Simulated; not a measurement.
# Pr2MnN3, PBEsol +U: a self-consistent calculation at fixed positions

Program: an electronic-structure code (development build), plane waves with its own PAW datasets. The cell is a known structure type with other elements put in, at an estimated volume. It was generated, and needn't be a real material.

## Input

Lengths are in Å, energies in eV and positions fractional. Keys for the starting density, mixing and convergence are left out.

```yaml
crystal:
  lattice:
    - [0.0, 3.39153486, 0.0]
    - [3.69227885, 0.0, 0.0]
    - [1.84613893, 1.69576792, -6.13425266]
  atoms:
    - { symbol: Pr, position: [0.35332, 0.35332, 0.29336], spin: -2.0 }
    - { symbol: Pr, position: [0.64668, 0.64668, 0.70664], spin: -2.0 }
    - { symbol: Mn, position: [0.0, 0.0, 0.0], spin: 4.5 }
    - { symbol: "N", position: [0.0, 0.5, 0.0], spin: 0.0 }
    - { symbol: "N", position: [0.1638, 0.1638, 0.6724], spin: 0.0 }
    - { symbol: "N", position: [0.8362, 0.8362, 0.3276], spin: 0.0 }
kpoints:
  mp_grid: { grid: [6, 5, 3], shift: [0.0, 0.0, 0.5] }
magnetization:
  spin_polarized: true
scf:
  occupations: { method: fermi_dirac }
hamiltonian:
  pseudopotentials: { kind: paw }
  xc: pbesol
  hubbard:
    projectors: all-electron-ortho-atomic
    sites:
      - { species: Mn, l: d, u_eff: 5.49 }
      - { species: Pr, l: f, u_eff: 5.73 }
      - { species: "N", l: p, u_eff: 0.0 }
    v: [{ species: [Mn, "N"], l: [d, p], v: 1.53, r_cut: 2.215 }]
basis:
  ecutwfc: 420
```

## Result

- Free energy: -18689.2703 eV per cell, -3114.8784 eV per atom (its zero depends on the PAW datasets)
- Energy extrapolated to zero smearing: -18689.2528 eV per cell
- Valence electrons: 56
- k-points at the start of the run: 46
- Spin: collinear
- Total spin moment of the cell: about -0.1 μB

Electrons near each atom are the smooth valence density's integral over a sphere (radii in Å: Pr 1.40, Mn 1.40, N 1.02). The spheres may overlap, only waves up to 11 Å⁻¹ are summed, and the values aren't ionic charges. The spin moments are the program's own, from other spheres that don't overlap.

| Atom | Electrons | Spin moment, μB |
|---|---|---|
| Pr 1 | 10.68 | -1.82 |
| Pr 2 | 10.68 | -1.82 |
| Mn 3 | 15.50 | 2.91 |
| N 4 | 5.12 | 0.04 |
| N 5 | 4.89 | 0.07 |
| N 6 | 4.89 | 0.07 |

Long-wave Fourier components of the smooth valence density, as its integral over the cell times exp(-iG·r), in electrons:

| h k l | d, Å | Re | Im |
|---|---|---|---|
| 0 0 1 | 6.134 | 8.15 | 0.00 |
| 0 1 0 | 3.536 | 2.93 | 0.00 |
| 0 1 1 | 3.536 | 2.92 | 0.00 |
| 1 0 0 | 3.269 | 10.7 | 0.00 |
| 1 0 1 | 3.269 | 10.7 | 0.00 |
| 0 0 2 | 3.067 | -0.02 | 0.00 |
| 0 1 -1 | 2.740 | 9.14 | 0.00 |
| 0 1 2 | 2.740 | 9.15 | 0.00 |
| 1 0 2 | 2.611 | 14.8 | 0.00 |
| 1 0 -1 | 2.611 | 14.8 | 0.00 |
| 1 1 1 | 2.498 | 20.3 | 0.00 |
| 1 -1 0 | 2.498 | 20.3 | 0.00 |
| 1 -1 -1 | 2.313 | 1.58 | 0.00 |
| 1 1 0 | 2.313 | 1.57 | 0.00 |

This state isn't known to be the ground state. An open f shell has many self-consistent states, and a run often ends in a higher one.
